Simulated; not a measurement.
# P2S2Cl2, PBE: a self-consistent calculation at fixed positions

Program: an electronic-structure code (development build), plane waves with its own PAW datasets. The cell is a known structure type with other elements put in, then strained and with its atoms displaced. It was generated, and needn't be a real material.

## Input

Lengths are in Å, energies in eV and positions fractional. Keys for the starting density, mixing and convergence are left out.

```yaml
crystal:
  lattice:
    - [3.896935, 0.000382, -0.008965]
    - [0.000382, 3.820084, -0.033406]
    - [-0.018766, -0.069922, 7.980962]
  atoms:
    - { symbol: P, position: [0.007081, 0.022687, 0.986686] }
    - { symbol: P, position: [0.484057, 0.4757, 0.008218] }
    - { symbol: S, position: [0.501393, 0.988421, 0.667771] }
    - { symbol: S, position: [0.9938, 0.477199, 0.335687] }
    - { symbol: Cl, position: [0.477773, 0.014336, 0.269918] }
    - { symbol: Cl, position: [0.993282, 0.459938, 0.75785] }
kpoints:
  mp_grid: { grid: [5, 5, 3], shift: [0.0, 0.5, 0.5] }
magnetization:
  spin_polarized: false
scf:
  occupations: { method: fermi_dirac }
  lower_state_search: "off"
hamiltonian:
  pseudopotentials: { kind: paw }
  xc: pbe
basis:
  ecutwfc: 420
```

## Result

- Free energy: -5467.8123 eV per cell, -911.3020 eV per atom (its zero depends on the PAW datasets)
- Energy extrapolated to zero smearing: -5467.7073 eV per cell
- Valence electrons: 36
- k-points at the start of the run: 38
- Spin: not polarised

Electrons near each atom are the smooth valence density's integral over a sphere (radii in Å: P 1.39, S 1.32, Cl 1.28). The spheres may overlap, only waves up to 11 Å⁻¹ are summed, and the values aren't ionic charges.

| Atom | Electrons |
|---|---|
| P 1 | 4.05 |
| P 2 | 4.01 |
| S 3 | 4.89 |
| S 4 | 4.87 |
| Cl 5 | 6.04 |
| Cl 6 | 6.08 |

Long-wave Fourier components of the smooth valence density, as its integral over the cell times exp(-iG·r), in electrons:

| h k l | d, Å | Re | Im |
|---|---|---|---|
| 0 0 1 | 7.980 | 2.61 | 0.24 |
| 0 0 2 | 3.990 | -7.37 | 1.81 |
| 1 0 0 | 3.897 | 0.01 | -0.64 |
| 0 1 0 | 3.820 | 0.18 | -2.51 |
| 1 0 -1 | 3.508 | 1.31 | -3.20 |
| 1 0 1 | 3.495 | 0.00 | 2.55 |
| 0 1 -1 | 3.469 | -0.74 | 1.71 |
| 0 1 1 | 3.422 | -0.58 | -2.77 |
| 1 0 -2 | 2.794 | -0.04 | -3.71 |
| 0 1 -2 | 2.784 | -0.65 | 3.52 |
| 1 0 2 | 2.781 | 0.01 | 3.70 |
| 0 1 2 | 2.735 | 0.40 | -2.18 |
| 1 1 0 | 2.728 | -7.62 | -1.46 |
| 1 -1 0 | 2.728 | -7.58 | 0.41 |

This state isn't known to be the ground state.
